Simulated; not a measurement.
# Ag3Sb3, PBE: a self-consistent calculation at fixed positions

Program: an electronic-structure code (development build), plane waves with its own PAW datasets. The cell is a slab in vacuum. It was generated, and needn't be a real material.

## Input

Lengths are in Å, energies in eV and positions fractional. Keys for the starting density, mixing and convergence are left out.

```yaml
crystal:
  lattice:
    - [3.822035, 0.0, 0.0]
    - [0.207248, 3.783562, 0.0]
    - [0.0, 0.0, 25.82059156]
  atoms:
    - { symbol: Ag, position: [0.885646, 0.07935, 0.32919463] }
    - { symbol: Ag, position: [0.911058, 0.929345, 0.4605289] }
    - { symbol: Ag, position: [0.995066, 0.043122, 0.6085148] }
    - { symbol: Sb, position: [0.404981, 0.522292, 0.38403812] }
    - { symbol: Sb, position: [0.423284, 0.524024, 0.53282028] }
    - { symbol: Sb, position: [0.46537, 0.587612, 0.67080537] }
kpoints:
  mp_grid: { grid: [5, 5, 1], shift: [0.5, 0.0, 0.0] }
magnetization:
  spin_polarized: false
scf:
  occupations: { method: fermi_dirac, width: 0.0364 }
  lower_state_search: "off"
hamiltonian:
  pseudopotentials: { kind: paw }
  xc: pbe
efield:
  axis: 3
  dipole_correction: true
  amplitude: 0.088
basis:
  ecutwfc: 420
```

## Result

- Free energy: -42222.5804 eV per cell, -7037.0967 eV per atom (its zero depends on the PAW datasets)
- Energy extrapolated to zero smearing: -42222.5733 eV per cell
- Valence electrons: 102
- k-points at the start of the run: 13
- Spin: not polarised

Electrons near each atom are the smooth valence density's integral over a sphere (radii in Å: Ag 1.40, Sb 1.40). The spheres may overlap, only waves up to 11 Å⁻¹ are summed, and the values aren't ionic charges.

| Atom | Electrons |
|---|---|
| Ag 1 | 17.89 |
| Ag 2 | 17.85 |
| Ag 3 | 17.88 |
| Sb 4 | 12.93 |
| Sb 5 | 12.86 |
| Sb 6 | 12.84 |

Long-wave Fourier components of the smooth valence density, as its integral over the cell times exp(-iG·r), in electrons:

| h k l | d, Å | Re | Im |
|---|---|---|---|
| 0 0 1 | 25.821 | -74.7 | -3.13 |
| 0 0 2 | 12.910 | 17.0 | 2.68 |
| 0 0 3 | 8.607 | 23.4 | 0.84 |
| 0 0 4 | 6.455 | -22.6 | -2.97 |
| 0 0 5 | 5.164 | -2.44 | -0.15 |
| 0 0 6 | 4.303 | 18.6 | 7.28 |
| 1 0 0 | 3.816 | 9.65 | 4.69 |
| 0 1 0 | 3.784 | 10.3 | 3.89 |
| 1 0 1 | 3.775 | 0.99 | -10.6 |
| 1 0 -1 | 3.775 | -17.1 | 6.31 |
| 0 1 1 | 3.744 | -13.8 | -13.4 |
| 0 1 -1 | 3.744 | -1.41 | 3.59 |
| 0 0 7 | 3.689 | -12.1 | -12.6 |
| 1 0 2 | 3.660 | -5.17 | 2.22 |

This state isn't known to be the ground state.
